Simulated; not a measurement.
# Ni2Cr4O8, PBE +U: a self-consistent calculation at fixed positions

Program: an electronic-structure code (development build), plane waves with its own PAW datasets. The cell is a known structure type with other elements put in, at an estimated volume. It was generated, and needn't be a real material.

## Input

Lengths are in Å, energies in eV and positions fractional. Keys for the starting density, mixing and convergence are left out.

```yaml
crystal:
  lattice:
    - [0.0, 4.07387297, 4.07387297]
    - [4.07387297, 0.0, 4.07387297]
    - [4.07387297, 4.07387297, 0.0]
  atoms:
    - { symbol: Ni, position: [0.125, 0.125, 0.125], spin: 2.0 }
    - { symbol: Ni, position: [0.875, 0.875, 0.875], spin: 2.0 }
    - { symbol: Cr, position: [0.5, 0.5, 0.5], spin: 3.0 }
    - { symbol: Cr, position: [0.0, 0.5, 0.5], spin: -3.0 }
    - { symbol: Cr, position: [0.5, 0.5, 0.0], spin: -3.0 }
    - { symbol: Cr, position: [0.5, 0.0, 0.5], spin: -3.0 }
    - { symbol: O, position: [0.2621, 0.2621, 0.2621] }
    - { symbol: O, position: [0.2863, 0.7379, 0.7379] }
    - { symbol: O, position: [0.2621, 0.2621, 0.7137] }
    - { symbol: O, position: [0.7379, 0.2863, 0.7379] }
    - { symbol: O, position: [0.7137, 0.2621, 0.2621] }
    - { symbol: O, position: [0.7379, 0.7379, 0.7379] }
    - { symbol: O, position: [0.2621, 0.7137, 0.2621] }
    - { symbol: O, position: [0.7379, 0.7379, 0.2863] }
kpoints:
  mp_grid: { grid: [4, 4, 4], shift: [0.0, 0.0, 0.0] }
magnetization:
  spin_polarized: true
scf:
  occupations: { method: fermi_dirac }
hamiltonian:
  pseudopotentials: { kind: paw }
  xc: pbe
  hubbard:
    projectors: atomic
    sites:
      - { species: Cr, l: d, u_eff: 2.99 }
      - { species: Ni, l: d, u_eff: 6.97 }
      - { species: O, l: p, u_eff: 2.15 }
basis:
  ecutwfc: 420
```

## Result

- Free energy: -29715.7605 eV per cell, -2122.5543 eV per atom (its zero depends on the PAW datasets)
- Energy extrapolated to zero smearing: -29715.7605 eV per cell
- Valence electrons: 140
- k-points at the start of the run: 36 (the crystal's symmetry wasn't imposed)
- Spin: collinear
- Total spin moment of the cell: about -2.0 μB

Electrons near each atom are the smooth valence density's integral over a sphere (radii in Å: Ni 1.38, Cr 1.40, O 0.95). The spheres may overlap, only waves up to 11 Å⁻¹ are summed, and the values aren't ionic charges. The spin moments are the program's own, from other spheres that don't overlap.

| Atom | Electrons | Spin moment, μB |
|---|---|---|
| Ni 1 | 17.83 | 1.68 |
| Ni 2 | 17.83 | 1.68 |
| Cr 3 | 14.55 | 2.35 |
| Cr 4 | 14.55 | -2.38 |
| Cr 5 | 14.54 | -2.37 |
| Cr 6 | 14.54 | -2.37 |
| O 7 | 5.86 | 0.04 |
| O 8 | 5.86 | 0.03 |
| O 9 | 5.86 | 0.03 |
| O 10 | 5.86 | 0.03 |
| O 11 | 5.86 | 0.03 |
| O 12 | 5.86 | 0.04 |
| O 13 | 5.87 | 0.01 |
| O 14 | 5.87 | 0.01 |

Long-wave Fourier components of the smooth valence density, as its integral over the cell times exp(-iG·r), in electrons:

| h k l | d, Å | Re | Im |
|---|---|---|---|
| 0 0 1 | 4.704 | -5.83 | 0.02 |
| 0 1 0 | 4.704 | -5.83 | -0.02 |
| 1 0 0 | 4.704 | -5.79 | 0.00 |
| 1 1 1 | 4.704 | 5.80 | 0.00 |
| 0 1 1 | 4.074 | -0.04 | 0.00 |
| 1 2 1 | 2.881 | -27.1 | 0.04 |
| 2 1 1 | 2.881 | -27.1 | 0.00 |
| 0 1 -1 | 2.881 | 27.0 | -0.08 |
| 1 0 -1 | 2.881 | 27.0 | -0.04 |
| 1 1 2 | 2.881 | -27.1 | -0.04 |
| 1 -1 0 | 2.881 | 27.0 | 0.04 |
| 0 1 2 | 2.457 | -32.0 | -0.05 |
| 0 2 1 | 2.457 | -32.0 | 0.05 |
| 1 0 2 | 2.457 | -32.0 | -0.05 |

This state isn't known to be the ground state.
